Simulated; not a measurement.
# S2Sc2, PBE: a self-consistent calculation at fixed positions

Program: an electronic-structure code (development build), plane waves with its own PAW datasets. The cell is a known structure type with other elements put in, then strained and with its atoms displaced. It was generated, and needn't be a real material.

## Input

Lengths are in Å, energies in eV and positions fractional. Keys for the starting density, mixing and convergence are left out.

```yaml
crystal:
  lattice:
    - [3.382476, -0.000307, -0.000422]
    - [-1.691504, 2.929475, 0.000162]
    - [-1.692409, 0.976448, 8.671053]
  atoms:
    - { symbol: S, position: [0.42326, 0.612931, 0.168923] }
    - { symbol: S, position: [0.659024, 0.376667, 0.828743] }
    - { symbol: Sc, position: [0.201339, 0.837753, 0.636278] }
    - { symbol: Sc, position: [0.66973, 0.07965, 0.346608] }
kpoints:
  mp_grid: { grid: [6, 6, 2], shift: [0.5, 0.5, 0.5] }
magnetization:
  spin_polarized: false
scf:
  occupations: { method: fermi_dirac }
  lower_state_search: "off"
hamiltonian:
  pseudopotentials: { kind: paw }
  xc: pbe
basis:
  ecutwfc: 420
```

## Result

- Free energy: -6078.7001 eV per cell, -1519.6750 eV per atom (its zero depends on the PAW datasets)
- Energy extrapolated to zero smearing: -6078.6578 eV per cell
- Valence electrons: 34
- k-points at the start of the run: 36
- Spin: not polarised

Electrons near each atom are the smooth valence density's integral over a sphere (radii in Å: S 1.32, Sc 1.40). The spheres may overlap, only waves up to 11 Å⁻¹ are summed, and the values aren't ionic charges.

| Atom | Electrons |
|---|---|
| S 1 | 5.39 |
| S 2 | 5.26 |
| Sc 3 | 9.65 |
| Sc 4 | 9.84 |

Long-wave Fourier components of the smooth valence density, as its integral over the cell times exp(-iG·r), in electrons:

| h k l | d, Å | Re | Im |
|---|---|---|---|
| 0 0 1 | 8.671 | -7.04 | -0.63 |
| 0 0 2 | 4.335 | -8.46 | -0.47 |
| 1 -1 -1 | 2.911 | -4.74 | 1.15 |
| 0 1 0 | 2.911 | 4.83 | 2.17 |
| 1 0 0 | 2.911 | -4.83 | 0.47 |
| 0 0 3 | 2.890 | 6.13 | 1.68 |
| 1 -1 0 | 2.858 | -8.61 | -1.47 |
| 0 1 1 | 2.858 | -10.0 | -3.60 |
| 1 0 -1 | 2.858 | -7.08 | -3.46 |
| 1 -1 -2 | 2.671 | 5.97 | 1.49 |
| 0 1 -1 | 2.671 | -2.72 | 0.17 |
| 1 0 1 | 2.671 | 4.95 | 5.32 |
| 1 0 -2 | 2.553 | 13.9 | 2.07 |
| 0 1 2 | 2.553 | 8.54 | 2.00 |

This state isn't known to be the ground state.
